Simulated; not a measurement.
# Rh2GdSi2, r2SCAN: a self-consistent calculation at fixed positions

Program: an electronic-structure code (development build), plane waves with its own PAW datasets. The cell is a known structure type with other elements put in, then strained and with its atoms displaced. It was generated, and needn't be a real material.

## Input

Lengths are in Å, energies in eV and positions fractional. Keys for the starting density, mixing and convergence are left out.

```yaml
crystal:
  lattice:
    - [-0.016955, 4.142389, 0.00303]
    - [4.158086, -0.016955, 0.008674]
    - [2.060152, 2.059079, -4.984994]
  atoms:
    - { symbol: Rh, position: [0.736854, 0.256159, 0.481496] }
    - { symbol: Rh, position: [0.228282, 0.76057, 0.484824] }
    - { symbol: Gd, position: [0.027064, 0.011688, 0.976097] }
    - { symbol: Si, position: [0.400934, 0.377993, 0.243207] }
    - { symbol: Si, position: [0.630624, 0.617652, 0.754047] }
kpoints:
  mp_grid: { grid: [5, 5, 4], shift: [0.0, 0.5, 0.5] }
magnetization:
  spin_polarized: false
scf:
  occupations: { method: fermi_dirac, width: 0.1045 }
  lower_state_search: standard
hamiltonian:
  pseudopotentials: { kind: paw }
  xc: r2scan
basis:
  ecutwfc: 500
```

## Result

- Free energy: -23452.3269 eV per cell, -4690.4654 eV per atom (its zero depends on the PAW datasets)
- Energy extrapolated to zero smearing: -23452.2379 eV per cell
- Valence electrons: 60
- k-points at the start of the run: 50
- Spin: not polarised

Electrons near each atom are the smooth valence density's integral over a sphere (radii in Å: Rh 1.40, Gd 1.40, Si 1.40). The spheres may overlap, only waves up to 11 Å⁻¹ are summed, and the values aren't ionic charges.

| Atom | Electrons |
|---|---|
| Rh 1 | 16.52 |
| Rh 2 | 16.50 |
| Gd 3 | 15.82 |
| Si 4 | 3.90 |
| Si 5 | 3.70 |

Long-wave Fourier components of the smooth valence density, as its integral over the cell times exp(-iG·r), in electrons:

| h k l | d, Å | Re | Im |
|---|---|---|---|
| 0 0 1 | 4.991 | -14.0 | -0.87 |
| 0 1 0 | 3.844 | 10.2 | -0.98 |
| 0 1 1 | 3.833 | 9.29 | 0.87 |
| 1 0 0 | 3.828 | 10.3 | -1.78 |
| 1 0 1 | 3.824 | 9.64 | -0.12 |
| 1 -1 0 | 2.947 | -8.54 | -4.70 |
| 1 1 1 | 2.923 | -8.54 | -4.57 |
| 0 1 -1 | 2.603 | 9.77 | -2.03 |
| 1 0 -1 | 2.596 | 8.80 | -3.00 |
| 0 1 2 | 2.593 | 10.4 | 2.19 |
| 1 0 2 | 2.592 | 10.1 | 1.14 |
| 1 -1 1 | 2.539 | 26.5 | 5.34 |
| 1 -1 -1 | 2.535 | 26.9 | -1.13 |
| 1 1 0 | 2.526 | 26.8 | -1.09 |

This state isn't known to be the ground state.
